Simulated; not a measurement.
# Sb3Ti2Cu, LDA with spin-orbit coupling: a self-consistent calculation at fixed positions

Program: an electronic-structure code (development build), plane waves with its own PAW datasets. The cell is strained, with displaced atoms. It was generated, and needn't be a real material.

## Input

Lengths are in Å, energies in eV and positions fractional. Keys for the starting density, mixing and convergence are left out.

```yaml
crystal:
  lattice:
    - [3.783924, 0.090214, -0.039814]
    - [0.090214, 3.740397, 0.023742]
    - [-0.087715, 0.052307, 8.71266]
  atoms:
    - { symbol: Sb, position: [0.991934, 0.493476, 0.374352] }
    - { symbol: Sb, position: [0.518819, 0.979614, 0.616977] }
    - { symbol: Ti, position: [0.014578, 0.509039, 0.735173], spin: 1, spin_axis: [-0.01007, 0.006, 0.99993] }
    - { symbol: Ti, position: [0.52349, 0.024712, 0.267028], spin: 1, spin_axis: [-0.01007, 0.006, 0.99993] }
    - { symbol: Sb, position: [0.520098, 0.487102, 0.006859] }
    - { symbol: Cu, position: [0.018605, 0.98836, 0.000589], spin: 1, spin_axis: [-0.01007, 0.006, 0.99993] }
kpoints:
  mp_grid: { grid: [5, 5, 2], shift: [0.5, 0.0, 0.5] }
magnetization:
  noncollinear: true
  spin_orbit: true
scf:
  occupations: { method: fermi_dirac, width: 0.124 }
hamiltonian:
  pseudopotentials: { kind: paw_fr }
  xc: lda
basis:
  ecutwfc: 420
```

## Result

- Free energy: -30472.8970 eV per cell, -5078.8162 eV per atom (its zero depends on the PAW datasets)
- Energy extrapolated to zero smearing: -30472.7751 eV per cell
- Valence electrons: 88
- k-points at the start of the run: 50
- Spin: spinor wavefunctions, with every site's spin moment under 0.01 μB

Electrons near each atom are the smooth valence density's integral over a sphere (radii in Å: Sb 1.40, Ti 1.40, Cu 1.40). The spheres may overlap, only waves up to 11 Å⁻¹ are summed, and the values aren't ionic charges.

| Atom | Electrons |
|---|---|
| Sb 1 | 13.25 |
| Sb 2 | 13.23 |
| Ti 3 | 10.77 |
| Ti 4 | 10.87 |
| Sb 5 | 13.28 |
| Cu 6 | 18.61 |

Long-wave Fourier components of the smooth valence density, as its integral over the cell times exp(-iG·r), in electrons:

| h k l | d, Å | Re | Im |
|---|---|---|---|
| 0 0 1 | 8.711 | 9.86 | -1.20 |
| 0 0 2 | 4.355 | 10.9 | -0.79 |
| 1 0 0 | 3.780 | 5.48 | 1.74 |
| 0 1 0 | 3.737 | 5.29 | 0.38 |
| 1 0 -1 | 3.495 | 4.39 | -4.51 |
| 0 1 1 | 3.451 | 2.23 | -2.15 |
| 1 0 1 | 3.441 | 7.49 | 0.80 |
| 0 1 -1 | 3.418 | 8.02 | 1.67 |
| 0 0 3 | 2.904 | 38.5 | -0.43 |
| 1 0 -2 | 2.885 | 4.40 | -15.8 |
| 0 1 2 | 2.855 | 8.46 | -12.4 |
| 1 0 2 | 2.825 | 5.03 | 13.7 |
| 0 1 -2 | 2.818 | 5.09 | 14.5 |
| 1 1 0 | 2.724 | -7.22 | 1.23 |

This state isn't known to be the ground state.
